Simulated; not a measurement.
# In2Cd, a composed functional: a self-consistent calculation at fixed positions

Program: an electronic-structure code (development build), plane waves with its own PAW datasets. The cell is a known structure type with other elements put in, then strained and with its atoms displaced. It was generated, and needn't be a real material.

## Input

Lengths are in Å, energies in eV and positions fractional. Keys for the starting density, mixing and convergence are left out.

```yaml
crystal:
  lattice:
    - [3.037036, 1.962021, -0.032516]
    - [3.035528, -1.95978, 0.013635]
    - [0.600821, 0.068511, -5.874645]
  atoms:
    - { symbol: In, position: [0.00411, 0.998377, 0.005645] }
    - { symbol: In, position: [0.499227, 0.498138, 0.497539] }
    - { symbol: Cd, position: [0.754108, 0.748685, 0.748441] }
kpoints:
  mp_grid: { grid: [6, 6, 3], shift: [0.0, 0.5, 0.5] }
magnetization:
  spin_polarized: false
scf:
  occupations: { method: cold, width: 0.0448 }
  lower_state_search: "off"
hamiltonian:
  pseudopotentials: { kind: paw }
  xc: { exchange: { rpbe: 0.67, pbe: 0.33 }, correlation: pbe }
basis:
  ecutwfc: 420
```

## Result

- Free energy: -19462.8113 eV per cell, -6487.6038 eV per atom (its zero depends on the PAW datasets)
- Energy extrapolated to zero smearing: -19462.8112 eV per cell
- Valence electrons: 46
- k-points at the start of the run: 54
- Spin: not polarised

Electrons near each atom are the smooth valence density's integral over a sphere (radii in Å: In 1.40, Cd 1.40). The spheres may overlap, only waves up to 11 Å⁻¹ are summed, and the values aren't ionic charges.

| Atom | Electrons |
|---|---|
| In 1 | 11.69 |
| In 2 | 11.71 |
| Cd 3 | 19.47 |

Long-wave Fourier components of the smooth valence density, as its integral over the cell times exp(-iG·r), in electrons:

| h k l | d, Å | Re | Im |
|---|---|---|---|
| 0 0 1 | 5.872 | -0.18 | 17.2 |
| 0 1 0 | 3.291 | -0.12 | 14.2 |
| 1 0 0 | 3.286 | 0.36 | 14.0 |
| 1 1 0 | 3.020 | 1.63 | 0.24 |
| 1 0 1 | 2.966 | 1.57 | -0.09 |
| 0 0 2 | 2.936 | 1.51 | -0.56 |
| 0 1 1 | 2.918 | 1.48 | -0.23 |
| 0 1 -1 | 2.826 | 27.1 | 0.28 |
| 1 1 1 | 2.808 | -0.10 | -13.3 |
| 1 0 -1 | 2.778 | 26.7 | -0.46 |
| 1 1 -1 | 2.578 | 0.33 | 12.1 |
| 1 0 2 | 2.278 | -0.09 | -11.2 |
| 0 1 2 | 2.233 | 0.29 | -10.8 |
| 1 1 2 | 2.225 | 21.2 | -0.19 |

This state isn't known to be the ground state.
